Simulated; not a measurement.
# Cu2Cl2O2, a composed functional: a self-consistent calculation at fixed positions

Program: an electronic-structure code (development build), plane waves with its own PAW datasets. The cell is a known structure type with other elements put in, at an estimated volume. It was generated, and needn't be a real material.

## Input

Lengths are in Å, energies in eV and positions fractional. Keys for the starting density, mixing and convergence are left out.

```yaml
crystal:
  lattice:
    - [3.7217512, 0.0, 0.0]
    - [0.0, 3.31913464, 0.0]
    - [0.0, 0.0, 7.88539944]
  atoms:
    - { symbol: Cu, position: [0.0, 0.5, 0.122] }
    - { symbol: Cu, position: [0.5, 0.0, 0.878] }
    - { symbol: Cl, position: [0.0, 0.0, 0.32] }
    - { symbol: Cl, position: [0.5, 0.5, 0.68] }
    - { symbol: O, position: [0.0, 0.0, 0.935] }
    - { symbol: O, position: [0.5, 0.5, 0.065] }
kpoints:
  mp_grid: { grid: [5, 5, 3], shift: [0.0, 0.0, 0.0] }
magnetization:
  spin_polarized: false
scf:
  occupations: { method: fermi_dirac, width: 0.042 }
  lower_state_search: "off"
hamiltonian:
  pseudopotentials: { kind: paw }
  xc: { exchange: { slater: 0.89, rpbe: 0.11 }, correlation: lda }
basis:
  ecutwfc: 420
```

## Result

- Free energy: -16347.6188 eV per cell, -2724.6031 eV per atom (its zero depends on the PAW datasets)
- Energy extrapolated to zero smearing: -16347.6041 eV per cell
- Valence electrons: 64
- k-points at the start of the run: 18
- Spin: not polarised

Electrons near each atom are the smooth valence density's integral over a sphere (radii in Å: Cu 1.40, Cl 1.28, O 0.95). The spheres may overlap, only waves up to 11 Å⁻¹ are summed, and the values aren't ionic charges.

| Atom | Electrons |
|---|---|
| Cu 1 | 19.03 |
| Cu 2 | 19.03 |
| Cl 3 | 6.14 |
| Cl 4 | 6.14 |
| O 5 | 5.52 |
| O 6 | 5.52 |

Long-wave Fourier components of the smooth valence density, as its integral over the cell times exp(-iG·r), in electrons:

| h k l | d, Å | Re | Im |
|---|---|---|---|
| 0 0 1 | 7.885 | 31.2 | 0.00 |
| 0 0 2 | 3.943 | 2.05 | 0.00 |
| 1 0 1 | 3.366 | 0.00 | -24.3 |
| 1 0 -1 | 3.366 | 0.00 | 24.3 |
| 0 1 1 | 3.059 | 0.00 | 17.1 |
| 0 1 -1 | 3.059 | 0.00 | -17.1 |
| 1 0 2 | 2.706 | 0.00 | -17.1 |
| 1 0 -2 | 2.706 | 0.00 | 17.1 |
| 0 0 3 | 2.628 | -9.90 | 0.00 |
| 0 1 2 | 2.539 | 0.00 | 36.1 |
| 0 1 -2 | 2.539 | 0.00 | -36.1 |
| 1 1 0 | 2.477 | -13.7 | 0.00 |
| 1 -1 0 | 2.477 | -13.7 | 0.00 |
| 1 1 1 | 2.363 | -13.6 | 0.00 |

This state isn't known to be the ground state.
